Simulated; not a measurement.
# Li2KTeO6, a composed functional: a self-consistent calculation at fixed positions

Program: an electronic-structure code (development build), plane waves with its own PAW datasets. The cell is a known structure type with other elements put in, at an estimated volume. It was generated, and needn't be a real material.

## Input

Lengths are in Å, energies in eV and positions fractional. Keys for the starting density, mixing and convergence are left out.

```yaml
crystal:
  lattice:
    - [2.742428, 4.750023, 0.0]
    - [-2.742428, 4.750023, 0.0]
    - [-2.742428, 1.583337, 4.895075]
  atoms:
    - { symbol: Li, position: [0.286, 0.428, 0.858] }
    - { symbol: Li, position: [0.765, 0.47, 0.295] }
    - { symbol: K, position: [0.0002, 0.9996, 0.0006] }
    - { symbol: Te, position: [0.4942, 0.0116, 0.4826] }
    - { symbol: O, position: [0.127, 0.162, 0.213] }
    - { symbol: O, position: [0.711, 0.914, 0.213] }
    - { symbol: O, position: [0.375, 0.498, 0.213] }
    - { symbol: O, position: [0.223, 0.16, 0.731] }
    - { symbol: O, position: [0.617, 0.492, 0.731] }
    - { symbol: O, position: [0.891, 0.886, 0.731] }
kpoints:
  mp_grid: { grid: [2, 3, 2], shift: [0, 0, 0] }
magnetization:
  spin_polarized: false
scf:
  occupations: { method: fermi_dirac, width: 0.0147 }
hamiltonian:
  pseudopotentials: { kind: paw }
  xc:
    exchange: hjs_pbesol
    correlation: pbesol
    exx: { coeff: 0.267, omega: 0.199 }
basis:
  ecutwfc: 420
```

## Result

The hybrid ran on the mesh above. Its free energy and density were then corrected to a 4×5×4 mesh, by adding the change that a PBEsol run showed between the two meshes.

- Free energy: -12221.2916 eV per cell, -1222.1292 eV per atom (its zero depends on the PAW datasets)
- Valence electrons: 67
- k-points at the start of the run: 8
- Spin: not polarised

Electrons near each atom are the smooth valence density's integral over a sphere (radii in Å: Li 1.40, K 1.40, Te 1.40, O 0.95). The spheres may overlap, only waves up to 11 Å⁻¹ are summed, and the values aren't ionic charges.

| Atom | Electrons |
|---|---|
| Li 1 | 2.98 |
| Li 2 | 2.80 |
| K 3 | 8.62 |
| Te 4 | 14.04 |
| O 5 | 5.53 |
| O 6 | 5.53 |
| O 7 | 5.53 |
| O 8 | 5.44 |
| O 9 | 5.45 |
| O 10 | 5.44 |

Long-wave Fourier components of the smooth valence density, as its integral over the cell times exp(-iG·r), in electrons:

| h k l | d, Å | Re | Im |
|---|---|---|---|
| 0 0 1 | 4.895 | -2.64 | -1.49 |
| 1 1 0 | 4.519 | -5.70 | 1.14 |
| 0 1 1 | 4.519 | -5.69 | -1.15 |
| 1 0 0 | 4.519 | -5.70 | -1.14 |
| 1 1 1 | 3.988 | 16.7 | 5.14 |
| 0 1 0 | 3.988 | 16.7 | -5.14 |
| 1 0 -1 | 3.988 | 16.7 | -5.14 |
| 0 1 2 | 2.905 | 12.7 | 0.41 |
| 1 0 1 | 2.905 | 12.7 | 0.41 |
| 1 1 -1 | 2.905 | 12.7 | -0.42 |
| 1 2 1 | 2.742 | 5.00 | -0.40 |
| 2 1 0 | 2.742 | 4.93 | 0.41 |
| 1 -1 -1 | 2.742 | 4.97 | -0.36 |
| 1 1 2 | 2.498 | -3.67 | -0.81 |

This state isn't known to be the ground state.
